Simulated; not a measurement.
# Rb3Cl6Sc, Hartree-Fock: a self-consistent calculation at fixed positions

Program: an electronic-structure code (development build), plane waves with its own PAW datasets. The cell matches entry 7700433 of the Crystallography Open Database, at 1.038 times its volume per atom.

## Input

Lengths are in Å, energies in eV and positions fractional. Keys for the starting density, mixing and convergence are left out.

```yaml
crystal:
  lattice:
    - [0.0, 5.410137, 5.410137]
    - [5.410137, 0.0, 5.410137]
    - [5.410137, 5.410137, 0.0]
  atoms:
    - { symbol: Rb, position: [0.25, 0.25, 0.25] }
    - { symbol: Rb, position: [0.75, 0.75, 0.75] }
    - { symbol: Rb, position: [0.5, 0.5, 0.5] }
    - { symbol: Cl, position: [0.2299, 0.7701, 0.7701] }
    - { symbol: Cl, position: [0.7701, 0.2299, 0.7701] }
    - { symbol: Cl, position: [0.7701, 0.2299, 0.2299] }
    - { symbol: Cl, position: [0.2299, 0.7701, 0.2299] }
    - { symbol: Cl, position: [0.7701, 0.7701, 0.2299] }
    - { symbol: Cl, position: [0.2299, 0.2299, 0.7701] }
    - { symbol: Sc, position: [0.0, 0.0, 0.0] }
kpoints:
  mp_grid: { grid: [2, 2, 2], shift: [0, 0, 0] }
magnetization:
  spin_polarized: false
scf:
  occupations: { method: fermi_dirac, width: 0.0747 }
hamiltonian:
  pseudopotentials: { kind: paw }
  xc: hf
basis:
  ecutwfc: 420
```

## Result

The hybrid ran on the mesh above. Its free energy and density were then corrected to a 3×3×3 mesh, by adding the change that a PBE run showed between the two meshes.

- Free energy: -18209.3795 eV per cell, -1820.9379 eV per atom (its zero depends on the PAW datasets)
- Valence electrons: 80
- k-points at the start of the run: 3
- Spin: not polarised

Electrons near each atom are the smooth valence density's integral over a sphere (radii in Å: Rb 1.40, Cl 1.28, Sc 1.40). The spheres may overlap, only waves up to 11 Å⁻¹ are summed, and the values aren't ionic charges.

| Atom | Electrons |
|---|---|
| Rb 1 | 7.42 |
| Rb 2 | 7.42 |
| Rb 3 | 7.55 |
| Cl 4 | 6.32 |
| Cl 5 | 6.32 |
| Cl 6 | 6.32 |
| Cl 7 | 6.32 |
| Cl 8 | 6.32 |
| Cl 9 | 6.32 |
| Sc 10 | 9.28 |

Long-wave Fourier components of the smooth valence density, as its integral over the cell times exp(-iG·r), in electrons:

| h k l | d, Å | Re | Im |
|---|---|---|---|
| 0 0 1 | 6.247 | 6.45 | 0.00 |
| 0 1 0 | 6.247 | 6.45 | 0.00 |
| 1 0 0 | 6.247 | 6.45 | 0.00 |
| 1 1 1 | 6.247 | 6.45 | 0.00 |
| 0 1 1 | 5.410 | 14.0 | 0.00 |
| 1 0 1 | 5.410 | 14.0 | 0.00 |
| 1 1 0 | 5.410 | 14.0 | 0.00 |
| 0 1 -1 | 3.825 | 14.4 | 0.00 |
| 1 0 -1 | 3.825 | 14.4 | 0.00 |
| 1 1 2 | 3.825 | 14.4 | 0.00 |
| 1 2 1 | 3.825 | 14.4 | 0.00 |
| 1 -1 0 | 3.825 | 14.4 | 0.00 |
| 2 1 1 | 3.825 | 14.4 | 0.00 |
| 0 1 2 | 3.262 | 0.84 | 0.00 |

This state isn't known to be the ground state.
